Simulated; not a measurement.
# Mn2Hg2, PBE: a self-consistent calculation at fixed positions

Program: an electronic-structure code (development build), plane waves with its own PAW datasets. The cell is disordered. It was generated, and needn't be a real material.

## Input

Lengths are in Å, energies in eV and positions fractional. Keys for the starting density, mixing and convergence are left out.

```yaml
crystal:
  lattice:
    - [4.252464, 1.306478, 0.929431]
    - [-0.161119, 4.080513, -0.401238]
    - [-1.014062, 0.470327, 4.344427]
  atoms:
    - { symbol: Mn, position: [0.583594, 0.344359, 0.83844] }
    - { symbol: Mn, position: [0.072612, 0.476015, 0.387218] }
    - { symbol: Hg, position: [0.161496, 0.945752, 0.792673] }
    - { symbol: Hg, position: [0.510797, 0.895061, 0.287506] }
kpoints:
  mp_grid: { grid: [4, 5, 4], shift: [0.5, 0.5, 0.0] }
magnetization:
  spin_polarized: false
scf:
  occupations: { method: fermi_dirac }
  lower_state_search: "off"
hamiltonian:
  pseudopotentials: { kind: paw }
  xc: pbe
basis:
  ecutwfc: 420
```

## Result

- Free energy: -35418.7599 eV per cell, -8854.6900 eV per atom (its zero depends on the PAW datasets)
- Energy extrapolated to zero smearing: -35418.5271 eV per cell
- Valence electrons: 70
- k-points at the start of the run: 40
- Spin: not polarised

Electrons near each atom are the smooth valence density's integral over a sphere (radii in Å: Mn 1.40, Hg 1.40). The spheres may overlap, only waves up to 11 Å⁻¹ are summed, and the values aren't ionic charges.

| Atom | Electrons |
|---|---|
| Mn 1 | 14.04 |
| Mn 2 | 14.04 |
| Hg 3 | 18.73 |
| Hg 4 | 18.69 |

Long-wave Fourier components of the smooth valence density, as its integral over the cell times exp(-iG·r), in electrons:

| h k l | d, Å | Re | Im |
|---|---|---|---|
| 0 0 1 | 4.485 | -2.41 | 2.38 |
| 1 0 0 | 4.423 | -7.04 | -11.6 |
| 0 1 0 | 3.994 | 7.61 | 2.55 |
| 1 1 0 | 3.373 | -1.28 | -7.90 |
| 1 0 1 | 3.170 | -3.40 | 8.49 |
| 1 0 -1 | 3.129 | -11.2 | -1.88 |
| 0 1 1 | 3.005 | 15.2 | -0.55 |
| 0 1 -1 | 2.961 | -4.08 | -7.38 |
| 1 1 1 | 2.725 | 15.2 | 30.9 |
| 1 -1 0 | 2.675 | -13.1 | -7.57 |
| 1 1 -1 | 2.667 | 17.0 | -31.0 |
| 1 -1 -1 | 2.300 | -17.6 | -25.9 |
| 1 -1 1 | 2.295 | 33.1 | 1.72 |
| 0 0 2 | 2.242 | -18.4 | 24.6 |

This state isn't known to be the ground state.
